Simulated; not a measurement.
# Bi2Au4, r2SCAN: a self-consistent calculation at fixed positions

Program: an electronic-structure code (development build), plane waves with its own PAW datasets. The cell is disordered. It was generated, and needn't be a real material.

## Input

Lengths are in Å, energies in eV and positions fractional. Keys for the starting density, mixing and convergence are left out.

```yaml
crystal:
  lattice:
    - [5.83328, 0.741098, -0.343772]
    - [-0.012982, 5.563817, 0.613814]
    - [0.364116, -0.745065, 4.143241]
  atoms:
    - { symbol: Bi, position: [0.15048, 0.972122, 0.096466] }
    - { symbol: Bi, position: [0.224196, 0.454107, 0.98795] }
    - { symbol: Au, position: [0.902781, 0.777828, 0.580101] }
    - { symbol: Au, position: [0.469955, 0.059246, 0.598391] }
    - { symbol: Au, position: [0.607222, 0.719786, 0.077656] }
    - { symbol: Au, position: [0.881101, 0.281825, 0.568287] }
kpoints:
  mp_grid: { grid: [3, 3, 4], shift: [0.0, 0.5, 0.5] }
magnetization:
  spin_polarized: false
scf:
  occupations: { method: fermi_dirac }
  lower_state_search: "off"
hamiltonian:
  pseudopotentials: { kind: paw }
  xc: r2scan
basis:
  ecutwfc: 500
```

## Result

- Free energy: -77474.2102 eV per cell, -12912.3684 eV per atom (its zero depends on the PAW datasets)
- Energy extrapolated to zero smearing: -77474.1746 eV per cell
- Valence electrons: 106
- k-points at the start of the run: 18
- Spin: not polarised

Electrons near each atom are the smooth valence density's integral over a sphere (radii in Å: Bi 1.40, Au 1.40). The spheres may overlap, only waves up to 11 Å⁻¹ are summed, and the values aren't ionic charges.

| Atom | Electrons |
|---|---|
| Bi 1 | 12.96 |
| Bi 2 | 12.88 |
| Au 3 | 17.95 |
| Au 4 | 17.88 |
| Au 5 | 17.85 |
| Au 6 | 17.85 |

Long-wave Fourier components of the smooth valence density, as its integral over the cell times exp(-iG·r), in electrons:

| h k l | d, Å | Re | Im |
|---|---|---|---|
| 1 0 0 | 5.850 | 5.65 | 5.92 |
| 0 1 0 | 5.546 | 12.0 | 8.81 |
| 1 1 0 | 4.283 | -17.0 | -7.54 |
| 0 0 1 | 4.215 | -6.29 | 9.69 |
| 1 -1 0 | 3.808 | 2.78 | 0.84 |
| 0 1 -1 | 3.474 | -22.2 | 11.9 |
| 1 0 1 | 3.443 | -16.4 | -16.6 |
| 1 0 -1 | 3.397 | -5.37 | -23.6 |
| 0 1 1 | 3.250 | -3.85 | 16.3 |
| 1 1 -1 | 3.071 | 15.6 | -1.08 |
| 1 1 1 | 2.942 | -6.00 | -15.7 |
| 2 0 0 | 2.925 | 8.45 | 5.52 |
| 1 -1 1 | 2.909 | 24.2 | 3.00 |
| 0 2 0 | 2.773 | -9.63 | 2.91 |

This state isn't known to be the ground state.
